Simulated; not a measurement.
# Bi2K2Li12, r2SCAN: a self-consistent calculation at fixed positions

Program: an electronic-structure code (development build), plane waves with its own PAW datasets. The cell is a known structure type with other elements put in, at an estimated volume. It was generated, and needn't be a real material.

## Input

Lengths are in Å, energies in eV and positions fractional. Keys for the starting density, mixing and convergence are left out.

```yaml
crystal:
  lattice:
    - [5.280871, 0.0, 0.0]
    - [0.0, 5.280871, 0.0]
    - [0.0, 0.0, 10.133073]
  atoms:
    - { symbol: Bi, position: [0.0, 0.0, 0.25] }
    - { symbol: Bi, position: [0.0, 0.0, 0.75] }
    - { symbol: K, position: [0.5, 0.5, 0.0] }
    - { symbol: K, position: [0.5, 0.5, 0.5] }
    - { symbol: Li, position: [0.29, 0.71, 0.25] }
    - { symbol: Li, position: [0.71, 0.71, 0.75] }
    - { symbol: Li, position: [0.71, 0.29, 0.25] }
    - { symbol: Li, position: [0.29, 0.29, 0.75] }
    - { symbol: Li, position: [0.28, 0.13, 0.11] }
    - { symbol: Li, position: [0.13, 0.72, 0.89] }
    - { symbol: Li, position: [0.72, 0.87, 0.11] }
    - { symbol: Li, position: [0.87, 0.28, 0.89] }
    - { symbol: Li, position: [0.72, 0.13, 0.61] }
    - { symbol: Li, position: [0.87, 0.72, 0.39] }
    - { symbol: Li, position: [0.28, 0.87, 0.61] }
    - { symbol: Li, position: [0.13, 0.28, 0.39] }
kpoints:
  mp_grid: { grid: [4, 4, 2], shift: [0.0, 0.0, 0.5] }
magnetization:
  spin_polarized: false
scf:
  occupations: { method: fermi_dirac, width: 0.037 }
  lower_state_search: "off"
hamiltonian:
  pseudopotentials: { kind: paw }
  xc: r2scan
basis:
  ecutwfc: 500
```

## Result

- Free energy: -30355.8191 eV per cell, -1897.2387 eV per atom (its zero depends on the PAW datasets)
- Energy extrapolated to zero smearing: -30355.8081 eV per cell
- Valence electrons: 84
- k-points at the start of the run: 6
- Spin: not polarised

Electrons near each atom are the smooth valence density's integral over a sphere (radii in Å: Bi 1.40, K 1.40, Li 1.40). The spheres may overlap, only waves up to 11 Å⁻¹ are summed, and the values aren't ionic charges.

| Atom | Electrons |
|---|---|
| Bi 1 | 13.49 |
| Bi 2 | 13.49 |
| K 3 | 7.98 |
| K 4 | 7.98 |
| Li 5 | 3.20 |
| Li 6 | 3.20 |
| Li 7 | 3.20 |
| Li 8 | 3.20 |
| Li 9 | 3.19 |
| Li 10 | 3.19 |
| Li 11 | 3.19 |
| Li 12 | 3.19 |
| Li 13 | 3.19 |
| Li 14 | 3.19 |
| Li 15 | 3.19 |
| Li 16 | 3.19 |

Long-wave Fourier components of the smooth valence density, as its integral over the cell times exp(-iG·r), in electrons:

| h k l | d, Å | Re | Im |
|---|---|---|---|
| 0 1 0 | 5.281 | 12.4 | 0.00 |
| 1 0 0 | 5.281 | 12.4 | 0.00 |
| 0 0 2 | 5.066 | -16.1 | 0.00 |
| 1 1 0 | 3.734 | 29.5 | 0.00 |
| 1 -1 0 | 3.734 | 29.5 | 0.00 |
| 0 1 2 | 3.656 | -28.0 | -7.17 |
| 0 1 -2 | 3.656 | -28.0 | 7.17 |
| 1 0 2 | 3.656 | -28.0 | 7.17 |
| 1 0 -2 | 3.656 | -28.0 | -7.17 |
| 1 1 1 | 3.504 | 0.00 | -0.28 |
| 1 1 -1 | 3.504 | 0.00 | 0.28 |
| 1 -1 1 | 3.504 | 0.00 | 0.28 |
| 1 -1 -1 | 3.504 | 0.00 | -0.28 |
| 1 1 2 | 3.006 | -6.86 | 0.00 |

This state isn't known to be the ground state.
